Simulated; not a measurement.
# NiFe, r2SCAN0: a self-consistent calculation at fixed positions

Program: an electronic-structure code (development build), plane waves with its own PAW datasets. The cell is a known structure type with other elements put in, at an estimated volume. It was generated, and needn't be a real material.

## Input

Lengths are in Å, energies in eV and positions fractional. Keys for the starting density, mixing and convergence are left out.

```yaml
crystal:
  lattice:
    - [2.842729, 0.0, 0.0]
    - [0.0, 2.842729, 0.0]
    - [0.0, 0.0, 2.842729]
  atoms:
    - { symbol: Ni, position: [0.0, 0.0, 0.0] }
    - { symbol: Fe, position: [0.5, 0.5, 0.5] }
kpoints:
  mp_grid: { grid: [4, 4, 4], shift: [0, 0, 0] }
magnetization:
  spin_polarized: false
scf:
  occupations: { method: cold, width: 0.0627 }
hamiltonian:
  pseudopotentials: { kind: paw }
  xc: r2scan0
basis:
  ecutwfc: 500
```

## Result

The hybrid ran on the mesh above. Its free energy and density were then corrected to a 6×6×6 mesh, by adding the change that an r2SCAN run showed between the two meshes.

- Free energy: -10321.7798 eV per cell, -5160.8899 eV per atom (its zero depends on the PAW datasets)
- Valence electrons: 34
- k-points at the start of the run: 10
- Spin: not polarised

Electrons near each atom are the smooth valence density's integral over a sphere (radii in Å: Ni 1.38, Fe 1.40). The spheres may overlap, only waves up to 11 Å⁻¹ are summed, and the values aren't ionic charges.

| Atom | Electrons |
|---|---|
| Ni 1 | 17.83 |
| Fe 2 | 15.83 |

Long-wave Fourier components of the smooth valence density, as the integral over the cell of the density times exp(-iG·r), in electrons:

| h k l | d, Å | Re | Im |
|---|---|---|---|
| 0 0 1 | 2.843 | 2.22 | 0.00 |
| 0 1 0 | 2.843 | 2.22 | 0.00 |
| 1 0 0 | 2.843 | 2.22 | 0.00 |
| 0 1 1 | 2.010 | 18.9 | 0.00 |
| 0 1 -1 | 2.010 | 18.9 | 0.00 |
| 1 0 1 | 2.010 | 18.9 | 0.00 |
| 1 0 -1 | 2.010 | 18.9 | 0.00 |
| 1 1 0 | 2.010 | 18.9 | 0.00 |
| 1 -1 0 | 2.010 | 18.9 | 0.00 |
| 1 1 1 | 1.641 | 2.00 | 0.00 |
| 1 1 -1 | 1.641 | 2.00 | 0.00 |
| 1 -1 1 | 1.641 | 2.00 | 0.00 |
| 1 -1 -1 | 1.641 | 2.00 | 0.00 |
| 0 0 2 | 1.421 | 12.8 | 0.00 |

A later search on this cell and these settings reached a state 450 meV per atom lower, so the state above isn't the ground state. Spin polarisation was switched off, and a magnetic state may lie much lower.
